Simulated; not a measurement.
# Ni4As4B4, PBE: a self-consistent calculation at fixed positions

Program: an electronic-structure code (development build), plane waves with its own PAW datasets. The cell is a known structure type with other elements put in, then strained and with its atoms displaced. It was generated, and needn't be a real material.

## Input

Lengths are in Å, energies in eV and positions fractional. Keys for the starting density, mixing and convergence are left out.

```yaml
crystal:
  lattice:
    - [5.101894, -0.000533, -0.001626]
    - [-0.000533, 5.101892, 0.001426]
    - [-0.001626, 0.001426, 5.098102]
  atoms:
    - { symbol: Ni, position: [0.986122, 0.003354, 0.013675] }
    - { symbol: Ni, position: [0.50858, 0.978759, 0.522924] }
    - { symbol: Ni, position: [0.504018, 0.489828, 0.006355] }
    - { symbol: Ni, position: [0.007895, 0.508888, 0.523386] }
    - { symbol: As, position: [0.629153, 0.620174, 0.586839] }
    - { symbol: As, position: [0.884041, 0.394359, 0.136065] }
    - { symbol: As, position: [0.119019, 0.885252, 0.351236] }
    - { symbol: As, position: [0.3874, 0.128084, 0.86037] }
    - { symbol: B, position: [0.372275, 0.384868, 0.357799] }
    - { symbol: B, position: [0.108844, 0.642574, 0.870528] }
    - { symbol: B, position: [0.86289, 0.100351, 0.616937] }
    - { symbol: B, position: [0.604649, 0.871683, 0.115957] }
kpoints:
  mp_grid: { grid: [4, 4, 4], shift: [0.5, 0.5, 0.5] }
magnetization:
  spin_polarized: false
scf:
  occupations: { method: fermi_dirac, width: 0.0118 }
  lower_state_search: "off"
hamiltonian:
  pseudopotentials: { kind: paw }
  xc: pbe
basis:
  ecutwfc: 420
```

## Result

- Free energy: -43395.6863 eV per cell, -3616.3072 eV per atom (its zero depends on the PAW datasets)
- Energy extrapolated to zero smearing: -43395.6848 eV per cell
- Valence electrons: 144
- k-points at the start of the run: 32
- Spin: not polarised

Electrons near each atom are the smooth valence density's integral over a sphere (radii in Å: Ni 1.38, As 1.40, B 1.15). The spheres may overlap, only waves up to 11 Å⁻¹ are summed, and the values aren't ionic charges.

| Atom | Electrons |
|---|---|
| Ni 1 | 18.93 |
| Ni 2 | 19.18 |
| Ni 3 | 18.74 |
| Ni 4 | 18.86 |
| As 5 | 15.11 |
| As 6 | 14.81 |
| As 7 | 14.99 |
| As 8 | 14.99 |
| B 9 | 2.71 |
| B 10 | 2.71 |
| B 11 | 2.68 |
| B 12 | 2.66 |

Long-wave Fourier components of the smooth valence density, as its integral over the cell times exp(-iG·r), in electrons:

| h k l | d, Å | Re | Im |
|---|---|---|---|
| 1 0 0 | 5.102 | 0.20 | 2.72 |
| 0 1 0 | 5.102 | -0.70 | 2.37 |
| 0 0 1 | 5.098 | -1.52 | -0.90 |
| 1 -1 0 | 3.608 | 0.59 | -17.5 |
| 1 0 -1 | 3.607 | 0.81 | 19.7 |
| 0 1 1 | 3.607 | 3.27 | -20.0 |
| 1 1 0 | 3.607 | -1.73 | -15.8 |
| 0 1 -1 | 3.605 | -0.97 | -22.5 |
| 1 0 1 | 3.605 | 2.14 | -21.2 |
| 1 -1 -1 | 2.946 | 36.0 | -6.79 |
| 1 1 -1 | 2.945 | 41.6 | 21.8 |
| 1 1 1 | 2.945 | 34.8 | -14.6 |
| 1 -1 1 | 2.944 | 35.0 | 1.10 |
| 2 0 0 | 2.551 | 52.6 | -1.17 |

This state isn't known to be the ground state.
